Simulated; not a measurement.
# O10Mg2P2CsI, PBE: a self-consistent calculation at fixed positions

Program: an electronic-structure code (development build), plane waves with its own PAW datasets. The cell is a stack of two films. It was generated, and needn't be a real material.

## Input

Lengths are in Å, energies in eV and positions fractional. Keys for the starting density, mixing and convergence are left out.

```yaml
crystal:
  lattice:
    - [4.651648, 0.039977, 0.118778]
    - [0.356534, -5.017757, 0.007184]
    - [0.27247, 0.006437, 10.874257]
  atoms:
    - { symbol: O, position: [0.439251, 0.617377, 0.022391] }
    - { symbol: O, position: [0.833936, 0.552549, 0.205612] }
    - { symbol: O, position: [0.359792, 0.921188, 0.458034] }
    - { symbol: O, position: [0.309443, 0.323885, 0.323091] }
    - { symbol: O, position: [0.741291, 0.958736, 0.058691] }
    - { symbol: Mg, position: [0.000368, 0.207896, 0.160164] }
    - { symbol: Mg, position: [0.119675, 0.702099, 0.361004] }
    - { symbol: P, position: [0.617151, 0.755081, 0.112315] }
    - { symbol: P, position: [0.502366, 0.155564, 0.392587] }
    - { symbol: O, position: [0.305653, 0.853788, 0.21793] }
    - { symbol: O, position: [0.796445, 0.987717, 0.309709] }
    - { symbol: Cs, position: [0.414643, 0.270288, 0.64462] }
    - { symbol: I, position: [0.938841, 0.768512, 0.855105] }
    - { symbol: O, position: [0.892623, 0.754554, 0.672515] }
    - { symbol: O, position: [0.881725, 0.351128, 0.86411] }
    - { symbol: O, position: [0.527675, 0.776583, 0.85292] }
kpoints:
  mp_grid: { grid: [4, 4, 2], shift: [0.0, 0.5, 0.5] }
magnetization:
  spin_polarized: false
scf:
  occupations: { method: fermi_dirac }
  lower_state_search: "off"
hamiltonian:
  pseudopotentials: { kind: paw }
  xc: pbe
basis:
  ecutwfc: 420
```

## Result

- Free energy: -24210.9039 eV per cell, -1513.1815 eV per atom (its zero depends on the PAW datasets)
- Energy extrapolated to zero smearing: -24210.7993 eV per cell
- Valence electrons: 116
- k-points at the start of the run: 16
- Spin: not polarised

Electrons near each atom are the smooth valence density's integral over a sphere (radii in Å: O 0.95, Mg 1.40, P 1.39, Cs 1.40, I 1.40). The spheres may overlap, only waves up to 11 Å⁻¹ are summed, and the values aren't ionic charges.

| Atom | Electrons |
|---|---|
| O 1 | 5.81 |
| O 2 | 5.74 |
| O 3 | 5.89 |
| O 4 | 5.98 |
| O 5 | 6.15 |
| Mg 6 | 9.19 |
| Mg 7 | 9.52 |
| P 8 | 9.28 |
| P 9 | 8.02 |
| O 10 | 5.68 |
| O 11 | 5.68 |
| Cs 12 | 6.73 |
| I 13 | 15.11 |
| O 14 | 5.49 |
| O 15 | 5.42 |
| O 16 | 5.55 |

Long-wave Fourier components of the smooth valence density, as its integral over the cell times exp(-iG·r), in electrons:

| h k l | d, Å | Re | Im |
|---|---|---|---|
| 0 0 1 | 10.864 | 12.1 | -14.4 |
| 0 0 2 | 5.432 | -17.4 | 14.9 |
| 0 1 0 | 5.021 | 7.48 | 23.7 |
| 1 0 0 | 4.638 | 10.8 | 5.34 |
| 0 1 -1 | 4.558 | 3.78 | 15.1 |
| 0 1 1 | 4.556 | -12.4 | 3.77 |
| 1 0 1 | 4.346 | -3.26 | 19.4 |
| 1 0 -1 | 4.190 | 17.7 | 17.0 |
| 0 1 -2 | 3.688 | 17.6 | 0.25 |
| 0 1 2 | 3.686 | -12.2 | -0.40 |
| 0 0 3 | 3.621 | -5.31 | 2.21 |
| 1 0 2 | 3.619 | -11.7 | 2.77 |
| 1 1 0 | 3.518 | -6.74 | 7.74 |
| 1 0 -2 | 3.442 | -20.2 | -8.82 |

This state isn't known to be the ground state.
